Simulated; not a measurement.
# SrSe, PBE: a self-consistent calculation at fixed positions

Program: an electronic-structure code (development build), plane waves with its own PAW datasets. The cell is strained, with displaced atoms. It was generated, and needn't be a real material.

## Input

Lengths are in Å, energies in eV and positions fractional. Keys for the starting density, mixing and convergence are left out.

```yaml
crystal:
  lattice:
    - [-0.001045, 3.181468, 3.186778]
    - [3.176696, 0.004794, 3.180939]
    - [3.178377, 3.17731, 0.003113]
  atoms:
    - { symbol: Sr, position: [0.964395, 0.962222, 0.064543] }
    - { symbol: Se, position: [0.510712, 0.498852, 0.489945] }
kpoints:
  mp_grid: { grid: [5, 5, 5], shift: [0.0, 0.0, 0.0] }
magnetization:
  spin_polarized: false
scf:
  occupations: { method: fermi_dirac }
  lower_state_search: "off"
hamiltonian:
  pseudopotentials: { kind: paw }
  xc: pbe
basis:
  ecutwfc: 420
```

## Result

- Free energy: -9017.3311 eV per cell, -4508.6656 eV per atom (its zero depends on the PAW datasets)
- Energy extrapolated to zero smearing: -9017.3311 eV per cell
- Valence electrons: 26
- k-points at the start of the run: 63
- Spin: not polarised

Electrons near each atom are the smooth valence density's integral over a sphere (radii in Å: Sr 1.40, Se 1.40). The spheres may overlap, only waves up to 11 Å⁻¹ are summed, and the values aren't ionic charges.

| Atom | Electrons |
|---|---|
| Sr 1 | 8.01 |
| Se 2 | 15.10 |

Long-wave Fourier components of the smooth valence density, as the integral over the cell of the density times exp(-iG·r), in electrons:

| h k l | d, Å | Re | Im |
|---|---|---|---|
| 1 0 0 | 3.675 | -6.77 | 2.11 |
| 1 1 1 | 3.674 | -6.67 | 0.28 |
| 0 0 1 | 3.669 | -7.09 | -3.04 |
| 0 1 0 | 3.666 | -6.81 | 1.26 |
| 1 1 0 | 3.182 | 15.8 | 1.49 |
| 0 1 1 | 3.178 | 16.2 | -0.02 |
| 1 0 1 | 3.177 | 16.2 | -0.93 |
| 2 1 1 | 2.252 | 11.5 | 0.27 |
| 1 0 -1 | 2.250 | 11.0 | 0.64 |
| 1 2 1 | 2.248 | 11.5 | 0.95 |
| 1 1 2 | 2.247 | 11.4 | -0.45 |
| 1 -1 0 | 2.247 | 11.6 | -0.69 |
| 0 1 -1 | 2.245 | 11.0 | 1.31 |
| 2 1 0 | 1.920 | -5.68 | 2.27 |

This state isn't known to be the ground state.
